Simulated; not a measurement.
# SnTl2Cl6, a composed functional: a self-consistent calculation at fixed positions

Program: an electronic-structure code (development build), plane waves with its own PAW datasets. The cell is a known structure type with other elements put in, at an estimated volume. It was generated, and needn't be a real material.

## Input

Lengths are in Å, energies in eV and positions fractional. Keys for the starting density, mixing and convergence are left out.

```yaml
crystal:
  lattice:
    - [0.0, 4.910327, 4.910327]
    - [4.910327, 0.0, 4.910327]
    - [4.910327, 4.910327, 0.0]
  atoms:
    - { symbol: Sn, position: [0.0, 0.0, 0.0] }
    - { symbol: Tl, position: [0.25, 0.25, 0.25] }
    - { symbol: Tl, position: [0.75, 0.75, 0.75] }
    - { symbol: Cl, position: [0.765, 0.235, 0.235] }
    - { symbol: Cl, position: [0.235, 0.765, 0.235] }
    - { symbol: Cl, position: [0.235, 0.765, 0.765] }
    - { symbol: Cl, position: [0.765, 0.235, 0.765] }
    - { symbol: Cl, position: [0.235, 0.235, 0.765] }
    - { symbol: Cl, position: [0.765, 0.765, 0.235] }
kpoints:
  mp_grid: { grid: [2, 2, 2], shift: [0, 0, 0] }
magnetization:
  spin_polarized: false
scf:
  occupations: { method: fermi_dirac }
hamiltonian:
  pseudopotentials: { kind: paw }
  xc: { exchange: pbesol, correlation: pbesol, exx: { coeff: 0.154 } }
total_charge: -2
basis:
  ecutwfc: 420
```

## Result

The hybrid ran on the mesh above. Its free energy and density were then corrected to a 3×3×3 mesh, by adding the change that a PBEsol run showed between the two meshes.

- Free energy: -34987.7743 eV per cell, -3887.5305 eV per atom (its zero depends on the PAW datasets)
- Valence electrons: 84
- k-points at the start of the run: 3
- Spin: not polarised

Electrons near each atom are the smooth valence density's integral over a sphere (radii in Å: Sn 1.40, Tl 1.40, Cl 1.28). The spheres may overlap, only waves up to 11 Å⁻¹ are summed, and the values aren't ionic charges.

| Atom | Electrons |
|---|---|
| Sn 1 | 13.01 |
| Tl 2 | 11.20 |
| Tl 3 | 11.20 |
| Cl 4 | 6.35 |
| Cl 5 | 6.35 |
| Cl 6 | 6.35 |
| Cl 7 | 6.35 |
| Cl 8 | 6.35 |
| Cl 9 | 6.35 |

Long-wave Fourier components of the smooth valence density, as its integral over the cell times exp(-iG·r), in electrons:

| h k l | d, Å | Re | Im |
|---|---|---|---|
| 0 0 1 | 5.670 | 14.8 | 0.00 |
| 0 1 0 | 5.670 | 14.8 | 0.00 |
| 1 0 0 | 5.670 | 14.8 | 0.00 |
| 1 1 1 | 5.670 | 14.8 | 0.00 |
| 0 1 1 | 4.910 | 2.20 | 0.00 |
| 1 0 1 | 4.910 | 2.20 | 0.00 |
| 1 1 0 | 4.910 | 2.20 | 0.00 |
| 0 1 -1 | 3.472 | 16.8 | 0.00 |
| 1 0 -1 | 3.472 | 16.8 | 0.00 |
| 1 1 2 | 3.472 | 16.8 | 0.00 |
| 1 2 1 | 3.472 | 16.8 | 0.00 |
| 1 -1 0 | 3.472 | 16.8 | 0.00 |
| 2 1 1 | 3.472 | 16.8 | 0.00 |
| 0 1 2 | 2.961 | 7.35 | 0.00 |

This state isn't known to be the ground state.
